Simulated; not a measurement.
# EuC4O4, a composed functional: a self-consistent calculation at fixed positions

Program: an electronic-structure code (development build), plane waves with its own PAW datasets. The system is an isolated atom, molecule or cluster in a periodic box.

## Input

Lengths are in Å, energies in eV and positions fractional. Keys for the starting density, mixing and convergence are left out.

```yaml
crystal:
  lattice:
    - [13.72162, 0.0, 0.0]
    - [0.0, 13.678131, 0.0]
    - [0.0, 0.0, 14.348591]
  atoms:
    - { symbol: Eu, position: [0.436657827, 0.550263721, 0.496166161] }
    - { symbol: C, position: [0.409393323, 0.663458339, 0.348206408] }
    - { symbol: O, position: [0.387295588, 0.707994158, 0.278361424] }
    - { symbol: C, position: [0.337762717, 0.362999016, 0.47970985] }
    - { symbol: O, position: [0.291080369, 0.292005842, 0.470180939] }
    - { symbol: C, position: [0.365796055, 0.640151686, 0.660093884] }
    - { symbol: O, position: [0.34132418, 0.680998111, 0.721638576] }
    - { symbol: C, position: [0.639153598, 0.512887902, 0.522230794] }
    - { symbol: O, position: [0.708919631, 0.484113874, 0.52672339] }
kpoints:
  mp_grid: { grid: [1, 1, 1], shift: [0.0, 0.0, 0.0] }
magnetization:
  spin_polarized: false
scf:
  occupations: { method: fermi_dirac, width: 0.0113 }
hamiltonian:
  pseudopotentials: { kind: paw }
  xc: { exchange: r2scan, correlation: pbe }
basis:
  ecutwfc: 500
```

## Result

- Free energy: -12042.7766 eV per cell, -1338.0863 eV per atom (its zero depends on the PAW datasets)
- Energy extrapolated to zero smearing: -12042.7683 eV per cell
- Valence electrons: 57
- k-points at the start of the run: 1
- Spin: not polarised

Electrons near each atom are the smooth valence density's integral over a sphere (radii in Å: Eu 1.40, C 1.06, O 0.95). The spheres may overlap, only waves up to 11 Å⁻¹ are summed, and the values aren't ionic charges.

| Atom | Electrons |
|---|---|
| Eu 1 | 14.75 |
| C 2 | 4.42 |
| O 3 | 5.90 |
| C 4 | 4.59 |
| O 5 | 5.96 |
| C 6 | 5.00 |
| O 7 | 6.11 |
| C 8 | 5.36 |
| O 9 | 6.23 |

Long-wave Fourier components of the smooth valence density, as its integral over the cell times exp(-iG·r), in electrons:

| h k l | d, Å | Re | Im |
|---|---|---|---|
| 0 0 1 | 14.349 | -42.1 | -0.51 |
| 1 0 0 | 13.722 | -36.1 | -20.6 |
| 0 1 0 | 13.678 | -37.7 | 13.6 |
| 1 0 1 | 9.917 | 25.1 | 12.9 |
| 1 0 -1 | 9.917 | 27.5 | 8.57 |
| 0 1 1 | 9.900 | 30.8 | -3.42 |
| 0 1 -1 | 9.900 | 32.0 | 0.32 |
| 1 1 0 | 9.687 | 31.3 | -6.74 |
| 1 -1 0 | 9.687 | 18.7 | 20.3 |
| 1 1 1 | 8.029 | -20.3 | 5.05 |
| 1 1 -1 | 8.029 | -17.4 | -0.13 |
| 1 -1 1 | 8.029 | -21.0 | -10.6 |
| 1 -1 -1 | 8.029 | -24.9 | -6.05 |
| 0 0 2 | 7.174 | 18.9 | 1.08 |

This state isn't known to be the ground state.
